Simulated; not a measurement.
# CrKS2, r2SCANh: a self-consistent calculation at fixed positions

Program: an electronic-structure code (development build), plane waves with its own PAW datasets. The cell is a known structure type with other elements put in, at an estimated volume. It was generated, and needn't be a real material.

## Input

Lengths are in Å, energies in eV and positions fractional. Keys for the starting density, mixing and convergence are left out.

```yaml
crystal:
  lattice:
    - [0.0, -1.952813, 3.22985]
    - [0.970499, -3.647407, 0.0]
    - [7.339234, 0.0, 0.0]
  atoms:
    - { symbol: Cr, position: [0.0, 0.0, 0.0] }
    - { symbol: K, position: [0.5, 0.0, 0.5] }
    - { symbol: S, position: [0.264, 0.472, 0.792] }
    - { symbol: S, position: [0.736, 0.528, 0.208] }
kpoints:
  mp_grid: { grid: [3, 4, 2], shift: [0, 0, 0] }
magnetization:
  spin_polarized: false
scf:
  occupations: { method: fermi_dirac }
hamiltonian:
  pseudopotentials: { kind: paw }
  xc: r2scanh
basis:
  ecutwfc: 500
```

## Result

The hybrid ran on the mesh above. Its free energy and density were then corrected to a 6×6×3 mesh, by adding the change that an r2SCAN run showed between the two meshes.

- Free energy: -6737.1896 eV per cell, -1684.2974 eV per atom (its zero depends on the PAW datasets)
- Valence electrons: 35
- k-points at the start of the run: 14
- Spin: not polarised

Electrons near each atom are the smooth valence density's integral over a sphere (radii in Å: Cr 1.40, K 1.40, S 1.32). The spheres may overlap, only waves up to 11 Å⁻¹ are summed, and the values aren't ionic charges.

| Atom | Electrons |
|---|---|
| Cr 1 | 12.79 |
| K 2 | 7.92 |
| S 3 | 5.29 |
| S 4 | 5.29 |

Long-wave Fourier components of the smooth valence density, as its integral over the cell times exp(-iG·r), in electrons:

| h k l | d, Å | Re | Im |
|---|---|---|---|
| 0 0 1 | 7.008 | 7.67 | 0.00 |
| 0 0 2 | 3.504 | 10.0 | 0.00 |
| 0 1 1 | 3.230 | 3.75 | 0.00 |
| 1 0 0 | 3.230 | 3.73 | 0.00 |
| 1 1 0 | 3.230 | 3.74 | 0.00 |
| 0 1 0 | 3.121 | 9.16 | 0.00 |
| 1 0 -1 | 3.121 | 9.11 | 0.00 |
| 1 1 1 | 3.121 | 9.13 | 0.00 |
| 0 1 2 | 2.776 | 17.7 | 0.00 |
| 1 0 1 | 2.776 | 17.7 | 0.00 |
| 1 1 -1 | 2.776 | 17.7 | 0.00 |
| 0 1 -1 | 2.581 | 2.46 | 0.00 |
| 1 0 -2 | 2.581 | 2.36 | 0.00 |
| 1 1 2 | 2.581 | 2.40 | 0.00 |

This state isn't known to be the ground state.
